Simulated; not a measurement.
# Ni3V, r2SCAN: a self-consistent calculation at fixed positions

Program: an electronic-structure code (development build), plane waves with its own PAW datasets. The cell is a slab in vacuum. It was generated, and needn't be a real material.

## Input

Lengths are in Å, energies in eV and positions fractional. Keys for the starting density, mixing and convergence are left out.

```yaml
crystal:
  lattice:
    - [3.517349, 0.0, 0.0]
    - [0.068357, -3.412251, 0.0]
    - [0.0, 0.0, 18.7923834]
  atoms:
    - { symbol: Ni, position: [0.425496, 0.928553, 0.45231091], spin: 2.0 }
    - { symbol: Ni, position: [0.784275, 0.375852, 0.45397006], spin: -2.0 }
    - { symbol: Ni, position: [0.826428, 0.916258, 0.53999808], spin: 2.0 }
    - { symbol: V, position: [0.359001, 0.440863, 0.54768909], spin: -2.0 }
kpoints:
  mp_grid: { grid: [5, 5, 1], shift: [0.0, 0.5, 0.0] }
magnetization:
  spin_polarized: true
scf:
  occupations: { method: fermi_dirac }
hamiltonian:
  pseudopotentials: { kind: paw }
  xc: r2scan
efield:
  axis: 3
  dipole_correction: true
basis:
  ecutwfc: 500
```

## Result

- Free energy: -20448.5824 eV per cell, -5112.1456 eV per atom (its zero depends on the PAW datasets)
- Energy extrapolated to zero smearing: -20448.5153 eV per cell
- Valence electrons: 67
- k-points at the start of the run: 13
- Spin: collinear
- Total spin moment of the cell: about -0.5 μB

Electrons near each atom are the smooth valence density's integral over a sphere (radii in Å: Ni 1.38, V 1.40). The spheres may overlap, only waves up to 11 Å⁻¹ are summed, and the values aren't ionic charges. The spin moments are the program's own, from other spheres that don't overlap.

| Atom | Electrons | Spin moment, μB |
|---|---|---|
| Ni 1 | 18.17 | 0.48 |
| Ni 2 | 18.17 | 0.40 |
| Ni 3 | 18.10 | 0.27 |
| V 4 | 12.25 | -1.28 |

Long-wave Fourier components of the smooth valence density, as the integral over the cell of the density times exp(-iG·r), in electrons:

| h k l | d, Å | Re | Im |
|---|---|---|---|
| 0 0 1 | 18.792 | -63.7 | -2.14 |
| 0 0 2 | 9.396 | 54.4 | 4.02 |
| 0 0 3 | 6.264 | -40.7 | -5.40 |
| 0 0 4 | 4.698 | 24.7 | 6.08 |
| 0 0 5 | 3.759 | -8.52 | -5.96 |
| 1 0 0 | 3.517 | -8.97 | 13.6 |
| 1 0 1 | 3.457 | 9.34 | -10.2 |
| 1 0 -1 | 3.457 | 7.50 | -16.1 |
| 0 1 0 | 3.412 | 6.87 | 0.13 |
| 0 1 1 | 3.357 | -8.55 | -0.38 |
| 0 1 -1 | 3.357 | -4.76 | 0.01 |
| 1 0 2 | 3.293 | -8.52 | 6.17 |
| 1 0 -2 | 3.293 | -5.20 | 17.3 |
| 0 1 2 | 3.207 | 9.67 | 0.60 |

This state isn't known to be the ground state.
